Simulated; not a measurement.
# CaC, r2SCAN: a self-consistent calculation at fixed positions

Program: an electronic-structure code (development build), plane waves with its own PAW datasets. The cell is a known structure type with other elements put in, at an estimated volume. It was generated, and needn't be a real material.

## Input

Lengths are in Å, energies in eV and positions fractional. Keys for the starting density, mixing and convergence are left out.

```yaml
crystal:
  lattice:
    - [3.875887, 0.0, 0.0]
    - [0.0, 3.875887, 0.0]
    - [0.0, 0.0, 3.875887]
  atoms:
    - { symbol: Ca, position: [0.0, 0.0, 0.0] }
    - { symbol: C, position: [0.5, 0.5, 0.5] }
kpoints:
  mp_grid: { grid: [5, 5, 5], shift: [0.5, 0.5, 0.5] }
magnetization:
  spin_polarized: false
scf:
  occupations: { method: methfessel_paxton, width: 0.1401 }
  lower_state_search: "off"
hamiltonian:
  pseudopotentials: { kind: paw }
  xc: r2scan
basis:
  ecutwfc: 500
```

## Result

- Free energy: -2069.1071 eV per cell, -1034.5535 eV per atom (its zero depends on the PAW datasets)
- Energy extrapolated to zero smearing: -2069.1041 eV per cell
- Valence electrons: 14
- k-points at the start of the run: 10
- Spin: not polarised

Electrons near each atom are the smooth valence density's integral over a sphere (radii in Å: Ca 1.40, C 1.06). The spheres may overlap, only waves up to 11 Å⁻¹ are summed, and the values aren't ionic charges.

| Atom | Electrons |
|---|---|
| Ca 1 | 8.19 |
| C 2 | 3.05 |

Long-wave Fourier components of the smooth valence density, as its integral over the cell times exp(-iG·r), in electrons:

| h k l | d, Å | Re | Im |
|---|---|---|---|
| 0 0 1 | 3.876 | 3.65 | 0.00 |
| 0 1 0 | 3.876 | 3.65 | 0.00 |
| 1 0 0 | 3.876 | 3.65 | 0.00 |
| 0 1 1 | 2.741 | 7.07 | 0.00 |
| 0 1 -1 | 2.741 | 7.07 | 0.00 |
| 1 0 1 | 2.741 | 7.07 | 0.00 |
| 1 0 -1 | 2.741 | 7.07 | 0.00 |
| 1 1 0 | 2.741 | 7.07 | 0.00 |
| 1 -1 0 | 2.741 | 7.07 | 0.00 |
| 1 1 1 | 2.238 | 2.99 | 0.00 |
| 1 1 -1 | 2.238 | 2.99 | 0.00 |
| 1 -1 1 | 2.238 | 2.99 | 0.00 |
| 1 -1 -1 | 2.238 | 2.99 | 0.00 |
| 0 0 2 | 1.938 | 4.34 | 0.00 |

This state isn't known to be the ground state.
